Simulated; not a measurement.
# GeMn2Se4Cd, PBE with spin-orbit coupling: a self-consistent calculation at fixed positions

Program: an electronic-structure code (development build), plane waves with its own PAW datasets. The cell is a known structure type with other elements put in, at an estimated volume. It was generated, and needn't be a real material.

## Input

Lengths are in Å, energies in eV and positions fractional. Keys for the starting density, mixing and convergence are left out.

```yaml
crystal:
  lattice:
    - [0.0, 5.819422, 0.0]
    - [5.819422, 0.0, 0.0]
    - [2.909711, 2.909711, -5.595126]
  atoms:
    - { symbol: Ge, position: [0.5, 0.5, 0.0] }
    - { symbol: Mn, position: [0.25, 0.75, 0.5], spin: 4.5, spin_axis: [0.41894, 0.41894, -0.80559] }
    - { symbol: Mn, position: [0.75, 0.25, 0.5], spin: -4.5, spin_axis: [0.41894, 0.41894, -0.80559] }
    - { symbol: Se, position: [0.4042, 0.4042, 0.7326] }
    - { symbol: Se, position: [0.5958, 0.1368, 0.2674] }
    - { symbol: Se, position: [0.8632, 0.8632, 0.7326] }
    - { symbol: Se, position: [0.1368, 0.5958, 0.2674] }
    - { symbol: Cd, position: [0.0, 0.0, 0.0] }
kpoints:
  mp_grid: { grid: [4, 4, 3], shift: [0.0, 0.0, 0.0] }
magnetization:
  noncollinear: true
  spin_orbit: true
scf:
  occupations: { method: fermi_dirac, width: 0.0804 }
hamiltonian:
  pseudopotentials: { kind: paw_fr }
  xc: pbe
basis:
  ecutwfc: 420
```

## Result

- Free energy: -42229.0818 eV per cell, -5278.6352 eV per atom (its zero depends on the PAW datasets)
- Energy extrapolated to zero smearing: -42229.0674 eV per cell
- Valence electrons: 128
- k-points at the start of the run: 30
- Spin: spinor wavefunctions
- Total spin moment of the cell: about (0.0, 0.0, 0.0) μB

Electrons near each atom are the smooth valence density's integral over a sphere (radii in Å: Ge 1.40, Mn 1.40, Se 1.40, Cd 1.40). The spheres may overlap, only waves up to 11 Å⁻¹ are summed, and the values aren't ionic charges. The spin moments are the program's own, under a smooth weight round each atom that overlaps its neighbours', so an atom can show some of a neighbour's spin and they needn't add up to the total.

| Atom | Electrons | Spin moment (x, y, z), μB |
|---|---|---|
| Ge 1 | 13.08 | 0.00, 0.00, 0.00 |
| Mn 2 | 14.31 | 0.27, 0.27, -3.50 |
| Mn 3 | 14.31 | -0.27, -0.27, 3.50 |
| Se 4 | 15.22 | 0.00, 0.00, 0.00 |
| Se 5 | 15.22 | 0.00, 0.00, 0.00 |
| Se 6 | 15.22 | 0.00, 0.00, 0.00 |
| Se 7 | 15.22 | 0.00, 0.00, 0.00 |
| Cd 8 | 18.68 | 0.00, 0.00, 0.00 |

Long-wave Fourier components of the smooth valence density, as its integral over the cell times exp(-iG·r), in electrons:

| h k l | d, Å | Re | Im |
|---|---|---|---|
| 0 0 1 | 5.595 | -2.94 | 0.00 |
| 0 1 0 | 5.163 | 0.42 | 0.00 |
| 0 1 1 | 5.163 | 0.42 | 0.00 |
| 1 0 0 | 5.163 | 0.42 | 0.00 |
| 1 0 1 | 5.163 | 0.42 | 0.00 |
| 1 1 1 | 4.115 | 3.70 | 0.00 |
| 1 -1 0 | 4.115 | 3.70 | 0.00 |
| 1 1 0 | 3.315 | 46.2 | 45.3 |
| 1 1 2 | 3.315 | 46.2 | -45.3 |
| 1 -1 1 | 3.315 | 46.2 | 45.3 |
| 1 -1 -1 | 3.315 | 46.2 | -45.3 |
| 0 1 2 | 3.140 | 8.68 | 0.00 |
| 0 1 -1 | 3.140 | 8.68 | 0.00 |
| 1 0 2 | 3.140 | 8.68 | 0.00 |

This state isn't known to be the ground state.
